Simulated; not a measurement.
# InAg2Ce, PBE: a self-consistent calculation at fixed positions

Program: an electronic-structure code (development build), plane waves with its own PAW datasets. The cell is a slab in vacuum. It was generated, and needn't be a real material.

## Input

Lengths are in Å, energies in eV and positions fractional. Keys for the starting density, mixing and convergence are left out.

```yaml
crystal:
  lattice:
    - [4.994668, 0.0, 0.0]
    - [2.536547, -4.281232, 0.0]
    - [0.0, 0.0, 13.327108]
  atoms:
    - { symbol: In, position: [0.810273, 0.788707, 0.265799] }
    - { symbol: Ag, position: [0.455122, 0.447465, 0.190694] }
    - { symbol: Ag, position: [0.814043, 0.779827, 0.045287] }
    - { symbol: Ce, position: [0.123545, 0.13838, 0.112101] }
kpoints:
  mp_grid: { grid: [4, 4, 1], shift: [0.0, 0.5, 0.0] }
magnetization:
  spin_polarized: false
scf:
  occupations: { method: fermi_dirac }
  lower_state_search: "off"
hamiltonian:
  pseudopotentials: { kind: paw }
  xc: pbe
basis:
  ecutwfc: 420
```

## Result

- Free energy: -27352.7782 eV per cell, -6838.1945 eV per atom (its zero depends on the PAW datasets)
- Energy extrapolated to zero smearing: -27352.5685 eV per cell
- Valence electrons: 63
- k-points at the start of the run: 8
- Spin: not polarised

Electrons near each atom are the smooth valence density's integral over a sphere (radii in Å: In 1.40, Ag 1.40, Ce 1.40). The spheres may overlap, only waves up to 11 Å⁻¹ are summed, and the values aren't ionic charges.

| Atom | Electrons |
|---|---|
| In 1 | 11.36 |
| Ag 2 | 18.07 |
| Ag 3 | 18.08 |
| Ce 4 | 9.33 |

Long-wave Fourier components of the smooth valence density, as its integral over the cell times exp(-iG·r), in electrons:

| h k l | d, Å | Re | Im |
|---|---|---|---|
| 0 0 1 | 13.327 | 31.9 | -42.3 |
| 0 0 2 | 6.664 | -7.85 | -28.4 |
| 0 0 3 | 4.442 | -4.89 | -1.94 |
| 1 1 0 | 4.332 | -8.58 | 16.0 |
| 1 0 0 | 4.297 | -0.17 | 13.8 |
| 0 1 0 | 4.281 | -4.88 | 14.0 |
| 1 1 1 | 4.119 | 4.27 | 5.55 |
| 1 1 -1 | 4.119 | -18.7 | 5.62 |
| 1 0 1 | 4.090 | 9.26 | 12.6 |
| 1 0 -1 | 4.090 | -1.86 | 2.14 |
| 0 1 1 | 4.076 | 5.79 | 15.1 |
| 0 1 -1 | 4.076 | -4.71 | 0.26 |
| 1 1 2 | 3.632 | -8.64 | -7.66 |
| 1 1 -2 | 3.632 | -14.5 | -2.81 |

This state isn't known to be the ground state.
